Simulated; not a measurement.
# Pb2Ti2O6, r2SCAN: a self-consistent calculation at fixed positions

Program: an electronic-structure code (development build), plane waves with its own PAW datasets. The cell is strained, with displaced atoms. It was generated, and needn't be a real material.

## Input

Lengths are in Å, energies in eV and positions fractional. Keys for the starting density, mixing and convergence are left out.

```yaml
crystal:
  lattice:
    - [3.888159, -0.002954, -4.010021]
    - [-0.005729, 3.850242, -0.002708]
    - [3.879097, -0.008503, 4.001175]
  atoms:
    - { symbol: Pb, position: [0.991665, 0.001531, 0.012805] }
    - { symbol: Pb, position: [0.498567, 0.00986, 0.495049] }
    - { symbol: Ti, position: [0.490015, 0.485039, 0.018247] }
    - { symbol: Ti, position: [0.001317, 0.503501, 0.517398] }
    - { symbol: O, position: [0.213981, 0.489281, 0.273877] }
    - { symbol: O, position: [0.712446, 0.504034, 0.789563] }
    - { symbol: O, position: [0.467223, 0.001165, 0.02121] }
    - { symbol: O, position: [0.969478, 0.00542, 0.533984] }
    - { symbol: O, position: [0.209514, 0.497736, 0.777209] }
    - { symbol: O, position: [0.715321, 0.491087, 0.289177] }
kpoints:
  mp_grid: { grid: [3, 5, 3], shift: [0.0, 0.0, 0.0] }
magnetization:
  spin_polarized: false
scf:
  occupations: { method: gaussian, width: 0.0214 }
  lower_state_search: "off"
hamiltonian:
  pseudopotentials: { kind: paw }
  xc: r2scan
basis:
  ecutwfc: 500
```

## Result

- Free energy: -32271.4336 eV per cell, -3227.1434 eV per atom (its zero depends on the PAW datasets)
- Energy extrapolated to zero smearing: -32271.4336 eV per cell
- Valence electrons: 88
- k-points at the start of the run: 23
- Spin: not polarised

Electrons near each atom are the smooth valence density's integral over a sphere (radii in Å: Pb 1.40, Ti 1.40, O 0.95). The spheres may overlap, only waves up to 11 Å⁻¹ are summed, and the values aren't ionic charges.

| Atom | Electrons |
|---|---|
| Pb 1 | 11.80 |
| Pb 2 | 11.82 |
| Ti 3 | 12.15 |
| Ti 4 | 12.22 |
| O 5 | 5.76 |
| O 6 | 5.74 |
| O 7 | 5.78 |
| O 8 | 5.77 |
| O 9 | 5.78 |
| O 10 | 5.76 |

Long-wave Fourier components of the smooth valence density, as the integral over the cell of the density times exp(-iG·r), in electrons:

| h k l | d, Å | Re | Im |
|---|---|---|---|
| 1 0 0 | 5.583 | 0.17 | -0.25 |
| 0 0 1 | 5.570 | 0.16 | -0.86 |
| 1 0 -1 | 4.006 | -7.90 | -5.16 |
| 1 0 1 | 3.884 | -8.63 | 1.27 |
| 0 1 0 | 3.850 | -8.64 | -2.05 |
| 0 1 -1 | 3.172 | 0.69 | 0.25 |
| 1 -1 0 | 3.171 | 0.10 | -0.34 |
| 1 1 0 | 3.168 | -0.40 | 1.84 |
| 0 1 1 | 3.163 | -0.73 | -0.67 |
| 2 0 0 | 2.791 | 19.8 | -2.87 |
| 0 0 2 | 2.785 | 19.1 | 0.21 |
| 1 1 -1 | 2.778 | 18.6 | -0.12 |
| 1 -1 -1 | 2.774 | 19.1 | -0.66 |
| 1 -1 1 | 2.738 | 18.2 | -1.32 |

This state isn't known to be the ground state.
